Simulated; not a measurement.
# Pt2Bi2, r2SCAN: a self-consistent calculation at fixed positions

Program: an electronic-structure code (development build), plane waves with its own PAW datasets. The cell matches entry 9008911 of the Crystallography Open Database, at 1.007 times its volume per atom.

## Input

Lengths are in Å, energies in eV and positions fractional. Keys for the starting density, mixing and convergence are left out.

```yaml
crystal:
  lattice:
    - [4.325378, 0.0, 0.0]
    - [-2.162689, 3.745888, 0.0]
    - [0.0, 0.0, 5.503204]
  atoms:
    - { symbol: Pt, position: [0.0, 0.0, 0.0] }
    - { symbol: Pt, position: [0.0, 0.0, 0.5] }
    - { symbol: Bi, position: [0.33333, 0.66667, 0.25] }
    - { symbol: Bi, position: [0.66666, 0.33333, 0.75] }
kpoints:
  mp_grid: { grid: [5, 5, 3], shift: [0.0, 0.0, 0.0] }
magnetization:
  spin_polarized: false
scf:
  occupations: { method: fermi_dirac }
  lower_state_search: "off"
hamiltonian:
  pseudopotentials: { kind: paw }
  xc: r2scan
basis:
  ecutwfc: 500
```

## Result

- Free energy: -49896.8071 eV per cell, -12474.2018 eV per atom (its zero depends on the PAW datasets)
- Energy extrapolated to zero smearing: -49896.7716 eV per cell
- Valence electrons: 66
- k-points at the start of the run: 10
- Spin: not polarised

Electrons near each atom are the smooth valence density's integral over a sphere (radii in Å: Pt 1.40, Bi 1.40). The spheres may overlap, only waves up to 11 Å⁻¹ are summed, and the values aren't ionic charges.

| Atom | Electrons |
|---|---|
| Pt 1 | 17.11 |
| Pt 2 | 17.11 |
| Bi 3 | 12.87 |
| Bi 4 | 12.87 |

Long-wave Fourier components of the smooth valence density, as its integral over the cell times exp(-iG·r), in electrons:

| h k l | d, Å | Re | Im |
|---|---|---|---|
| 0 1 0 | 3.746 | 16.2 | 0.00 |
| 1 0 0 | 3.746 | 16.2 | 0.00 |
| 1 -1 0 | 3.746 | 16.2 | 0.00 |
| 0 1 1 | 3.097 | 14.1 | 0.00 |
| 0 1 -1 | 3.097 | -14.1 | 0.00 |
| 1 0 1 | 3.097 | -14.1 | 0.00 |
| 1 0 -1 | 3.097 | 14.1 | 0.00 |
| 1 -1 1 | 3.097 | 14.1 | 0.00 |
| 1 -1 -1 | 3.097 | -14.1 | 0.00 |
| 0 0 2 | 2.752 | 5.78 | 0.00 |
| 0 1 2 | 2.218 | 20.4 | 0.00 |
| 0 1 -2 | 2.218 | 20.4 | 0.00 |
| 1 0 2 | 2.218 | 20.4 | 0.00 |
| 1 0 -2 | 2.218 | 20.4 | 0.00 |

This state isn't known to be the ground state.
